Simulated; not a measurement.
# Ga4CaBaO8, PBE: a self-consistent calculation at fixed positions

Program: an electronic-structure code (development build), plane waves with its own PAW datasets. The cell is strained, with displaced atoms. It was generated, and needn't be a real material.

## Input

Lengths are in Å, energies in eV and positions fractional. Keys for the starting density, mixing and convergence are left out.

```yaml
crystal:
  lattice:
    - [-0.001462, -0.000311, 5.061716]
    - [4.040678, -4.512002, 2.529967]
    - [4.045985, 4.515448, -2.532304]
  atoms:
    - { symbol: Ga, position: [0.629391, 0.126914, 0.458095] }
    - { symbol: Ga, position: [0.290632, 0.879137, 0.542957] }
    - { symbol: Ga, position: [0.622381, 0.541753, 0.87487] }
    - { symbol: Ga, position: [0.293814, 0.451973, 0.123699] }
    - { symbol: Ca, position: [0.935011, 0.49867, 0.502256] }
    - { symbol: Ba, position: [0.00163, 0.999365, 0.004728] }
    - { symbol: O, position: [0.277941, 0.120376, 0.464699] }
    - { symbol: O, position: [0.933728, 0.878968, 0.537776] }
    - { symbol: O, position: [0.271528, 0.542395, 0.874613] }
    - { symbol: O, position: [0.940532, 0.461723, 0.129732] }
    - { symbol: O, position: [0.410098, 0.671513, 0.329658] }
    - { symbol: O, position: [0.750551, 0.330487, 0.672133] }
    - { symbol: O, position: [0.57606, 0.185928, 0.185682] }
    - { symbol: O, position: [0.582182, 0.81552, 0.809836] }
kpoints:
  mp_grid: { grid: [4, 3, 3], shift: [0.0, 0.5, 0.5] }
magnetization:
  spin_polarized: false
scf:
  occupations: { method: fermi_dirac }
  lower_state_search: "off"
hamiltonian:
  pseudopotentials: { kind: paw }
  xc: pbe
basis:
  ecutwfc: 420
```

## Result

- Free energy: -27448.3103 eV per cell, -1960.5936 eV per atom (its zero depends on the PAW datasets)
- Energy extrapolated to zero smearing: -27448.3103 eV per cell
- Valence electrons: 120
- k-points at the start of the run: 19
- Spin: not polarised

Electrons near each atom are the smooth valence density's integral over a sphere (radii in Å: Ga 1.40, Ca 1.40, Ba 1.40, O 0.95). The spheres may overlap, only waves up to 11 Å⁻¹ are summed, and the values aren't ionic charges.

| Atom | Electrons |
|---|---|
| Ga 1 | 13.85 |
| Ga 2 | 13.92 |
| Ga 3 | 13.71 |
| Ga 4 | 13.77 |
| Ca 5 | 8.51 |
| Ba 6 | 7.37 |
| O 7 | 5.83 |
| O 8 | 5.82 |
| O 9 | 5.81 |
| O 10 | 5.80 |
| O 11 | 5.79 |
| O 12 | 5.82 |
| O 13 | 5.78 |
| O 14 | 5.75 |

Long-wave Fourier components of the smooth valence density, as the integral over the cell of the density times exp(-iG·r), in electrons:

| h k l | d, Å | Re | Im |
|---|---|---|---|
| 0 0 1 | 6.026 | -11.1 | 0.11 |
| 0 1 0 | 6.021 | -10.3 | -0.58 |
| 0 1 -1 | 4.514 | -14.1 | 0.10 |
| 1 1 -1 | 4.415 | -13.8 | -0.90 |
| 1 0 0 | 4.415 | -13.6 | -1.36 |
| 1 0 -1 | 4.292 | 10.3 | -0.16 |
| 1 1 0 | 4.289 | 10.5 | 0.24 |
| 0 1 1 | 4.043 | -38.4 | -0.11 |
| 1 1 -2 | 3.111 | -10.8 | -1.67 |
| 1 0 1 | 3.110 | -11.9 | -1.65 |
| 1 -1 0 | 3.109 | -11.4 | -1.22 |
| 1 2 -1 | 3.109 | -12.2 | 0.84 |
| 0 0 2 | 3.013 | 21.0 | -0.72 |
| 0 2 0 | 3.010 | 21.7 | 0.63 |

This state isn't known to be the ground state.
